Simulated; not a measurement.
# Co6Cr3Ga3, a composed functional: a self-consistent calculation at fixed positions

Program: an electronic-structure code (development build), plane waves with its own PAW datasets. The cell is a slab in vacuum. It was generated, and needn't be a real material.

## Input

Lengths are in Å, energies in eV and positions fractional. Keys for the starting density, mixing and convergence are left out.

```yaml
crystal:
  lattice:
    - [4.039172, 0.0, 0.0]
    - [-2.166981, 3.453993, 0.0]
    - [0.0, 0.0, 25.97865109]
  atoms:
    - { symbol: Co, position: [0.596997, 0.355776, 0.35771323] }
    - { symbol: Co, position: [0.229915, 0.660766, 0.48592352] }
    - { symbol: Co, position: [0.85259, 0.953213, 0.61116131] }
    - { symbol: Co, position: [0.913574, 0.002951, 0.42223564] }
    - { symbol: Co, position: [0.53751, 0.311559, 0.54709304] }
    - { symbol: Co, position: [0.161687, 0.603268, 0.67280826] }
    - { symbol: Cr, position: [0.948511, 0.038597, 0.32719174] }
    - { symbol: Cr, position: [0.553878, 0.32819, 0.45308163] }
    - { symbol: Cr, position: [0.188301, 0.627827, 0.58043565] }
    - { symbol: Ga, position: [0.264035, 0.692377, 0.3885041] }
    - { symbol: Ga, position: [0.873608, 0.975618, 0.5169434] }
    - { symbol: Ga, position: [0.49386, 0.273853, 0.64205388] }
kpoints:
  mp_grid: { grid: [5, 5, 1], shift: [0.0, 0.5, 0.0] }
magnetization:
  spin_polarized: false
scf:
  occupations: { method: gaussian, width: 0.0229 }
  lower_state_search: "off"
hamiltonian:
  pseudopotentials: { kind: paw }
  xc: { exchange: slater, correlation: pbe }
efield:
  axis: 3
  dipole_correction: true
basis:
  ecutwfc: 420
```

## Result

- Free energy: -51108.3411 eV per cell, -4259.0284 eV per atom (its zero depends on the PAW datasets)
- Energy extrapolated to zero smearing: -51108.3381 eV per cell
- Valence electrons: 183
- k-points at the start of the run: 13
- Spin: not polarised

Electrons near each atom are the smooth valence density's integral over a sphere (radii in Å: Co 1.39, Cr 1.40, Ga 1.40). The spheres may overlap, only waves up to 11 Å⁻¹ are summed, and the values aren't ionic charges.

| Atom | Electrons |
|---|---|
| Co 1 | 16.89 |
| Co 2 | 17.03 |
| Co 3 | 16.93 |
| Co 4 | 17.03 |
| Co 5 | 17.05 |
| Co 6 | 16.40 |
| Cr 7 | 13.14 |
| Cr 8 | 13.70 |
| Cr 9 | 13.70 |
| Ga 10 | 12.50 |
| Ga 11 | 12.65 |
| Ga 12 | 12.46 |

Long-wave Fourier components of the smooth valence density, as its integral over the cell times exp(-iG·r), in electrons:

| h k l | d, Å | Re | Im |
|---|---|---|---|
| 0 0 1 | 25.979 | -142 | 1.65 |
| 0 0 2 | 12.989 | 52.2 | -1.74 |
| 0 0 3 | 8.660 | 20.9 | 0.40 |
| 0 0 4 | 6.495 | -36.6 | 0.68 |
| 0 0 5 | 5.196 | 8.95 | -0.26 |
| 0 0 6 | 4.330 | 18.6 | -0.84 |
| 0 0 7 | 3.711 | -18.7 | 0.75 |
| 1 -1 0 | 3.551 | 1.83 | -1.61 |
| 1 -1 1 | 3.518 | -4.75 | -11.4 |
| 1 -1 -1 | 3.518 | 0.33 | 14.6 |
| 0 1 0 | 3.454 | -2.21 | -3.05 |
| 1 -1 2 | 3.425 | 4.62 | 9.54 |
| 1 -1 -2 | 3.425 | -0.50 | -11.0 |
| 0 1 1 | 3.424 | -7.83 | -8.68 |

This state isn't known to be the ground state.
